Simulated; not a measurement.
# BiH5, r2SCAN: a self-consistent calculation at fixed positions

Program: an electronic-structure code (development build), plane waves with its own PAW datasets. The system is an isolated atom, molecule or cluster in a periodic box.

## Input

Lengths are in Å, energies in eV and positions fractional. Keys for the starting density, mixing and convergence are left out.

```yaml
crystal:
  lattice:
    - [11.381079, 0.0, 0.0]
    - [0.0, 11.381079, 0.0]
    - [0.0, 0.0, 11.381079]
  atoms:
    - { symbol: Bi, position: [0.5, 0.5, 0.5] }
    - { symbol: H, position: [0.642421426, 0.5, 0.5] }
    - { symbol: H, position: [0.428789287, 0.623340573, 0.5] }
    - { symbol: H, position: [0.428789287, 0.376659427, 0.5] }
    - { symbol: H, position: [0.5, 0.5, 0.642421426] }
    - { symbol: H, position: [0.5, 0.5, 0.357578574] }
kpoints:
  mp_grid: { grid: [1, 1, 1], shift: [0.0, 0.0, 0.0] }
magnetization:
  spin_polarized: false
scf:
  occupations: { method: fermi_dirac }
  lower_state_search: "off"
hamiltonian:
  pseudopotentials: { kind: paw }
  xc: r2scan
basis:
  ecutwfc: 500
```

## Result

- Free energy: -12484.3110 eV per cell, -2080.7185 eV per atom (its zero depends on the PAW datasets)
- Energy extrapolated to zero smearing: -12484.3110 eV per cell
- Valence electrons: 20
- k-points at the start of the run: 1
- Spin: not polarised

Electrons near each atom are the smooth valence density's integral over a sphere (radii in Å: Bi 1.40, H 0.66). The spheres may overlap, only waves up to 11 Å⁻¹ are summed, and the values aren't ionic charges.

| Atom | Electrons |
|---|---|
| Bi 1 | 13.64 |
| H 2 | 0.75 |
| H 3 | 0.75 |
| H 4 | 0.75 |
| H 5 | 0.77 |
| H 6 | 0.77 |

Long-wave Fourier components of the smooth valence density, as its integral over the cell times exp(-iG·r), in electrons:

| h k l | d, Å | Re | Im |
|---|---|---|---|
| 0 0 1 | 11.381 | -18.3 | 0.00 |
| 0 1 0 | 11.381 | -18.5 | 0.00 |
| 1 0 0 | 11.381 | -18.5 | -0.10 |
| 0 1 1 | 8.048 | 16.9 | 0.00 |
| 0 1 -1 | 8.048 | 16.9 | 0.00 |
| 1 0 1 | 8.048 | 16.9 | 0.09 |
| 1 0 -1 | 8.048 | 16.9 | 0.09 |
| 1 1 0 | 8.048 | 17.2 | -0.18 |
| 1 -1 0 | 8.048 | 17.2 | -0.18 |
| 1 1 1 | 6.571 | -15.7 | 0.17 |
| 1 1 -1 | 6.571 | -15.7 | 0.17 |
| 1 -1 1 | 6.571 | -15.7 | 0.17 |
| 1 -1 -1 | 6.571 | -15.7 | 0.17 |
| 0 0 2 | 5.691 | 14.3 | 0.00 |

This state isn't known to be the ground state.
